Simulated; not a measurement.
# CaAs, PBE: a self-consistent calculation at fixed positions

Program: an electronic-structure code (development build), plane waves with its own PAW datasets. The cell is a known structure type with other elements put in, at an estimated volume. It was generated, and needn't be a real material.

## Input

Lengths are in Å, energies in eV and positions fractional. Keys for the starting density, mixing and convergence are left out.

```yaml
crystal:
  lattice:
    - [0.0, 2.922779, 2.922779]
    - [2.922779, 0.0, 2.922779]
    - [2.922779, 2.922779, 0.0]
  atoms:
    - { symbol: Ca, position: [0.0, 0.0, 0.0] }
    - { symbol: As, position: [0.5, 0.5, 0.5] }
kpoints:
  mp_grid: { grid: [5, 5, 5], shift: [0.0, 0.0, 0.0] }
magnetization:
  spin_polarized: false
scf:
  occupations: { method: fermi_dirac }
  lower_state_search: "off"
hamiltonian:
  pseudopotentials: { kind: paw }
  xc: pbe
basis:
  ecutwfc: 420
```

## Result

- Free energy: -6674.5505 eV per cell, -3337.2752 eV per atom (its zero depends on the PAW datasets)
- Energy extrapolated to zero smearing: -6674.5102 eV per cell
- Valence electrons: 25
- k-points at the start of the run: 10
- Spin: not polarised

Electrons near each atom are the smooth valence density's integral over a sphere (radii in Å: Ca 1.40, As 1.40). The spheres may overlap, only waves up to 11 Å⁻¹ are summed, and the values aren't ionic charges.

| Atom | Electrons |
|---|---|
| Ca 1 | 8.55 |
| As 2 | 14.03 |

Long-wave Fourier components of the smooth valence density, as the integral over the cell of the density times exp(-iG·r), in electrons:

| h k l | d, Å | Re | Im |
|---|---|---|---|
| 0 1 0 | 3.375 | -4.69 | 0.00 |
| 1 0 0 | 3.375 | -4.69 | 0.00 |
| 1 1 1 | 3.375 | -4.69 | 0.00 |
| 0 0 1 | 3.375 | -4.69 | 0.00 |
| 0 1 1 | 2.923 | 15.4 | 0.00 |
| 1 0 1 | 2.923 | 15.4 | 0.00 |
| 1 1 0 | 2.923 | 15.4 | 0.00 |
| 1 1 2 | 2.067 | 11.1 | 0.00 |
| 1 2 1 | 2.067 | 11.1 | 0.00 |
| 1 -1 0 | 2.067 | 11.1 | 0.00 |
| 2 1 1 | 2.067 | 11.1 | 0.00 |
| 0 1 -1 | 2.067 | 11.1 | 0.00 |
| 1 0 -1 | 2.067 | 11.1 | 0.00 |
| 1 -1 1 | 1.762 | -3.28 | 0.00 |

This state isn't known to be the ground state.
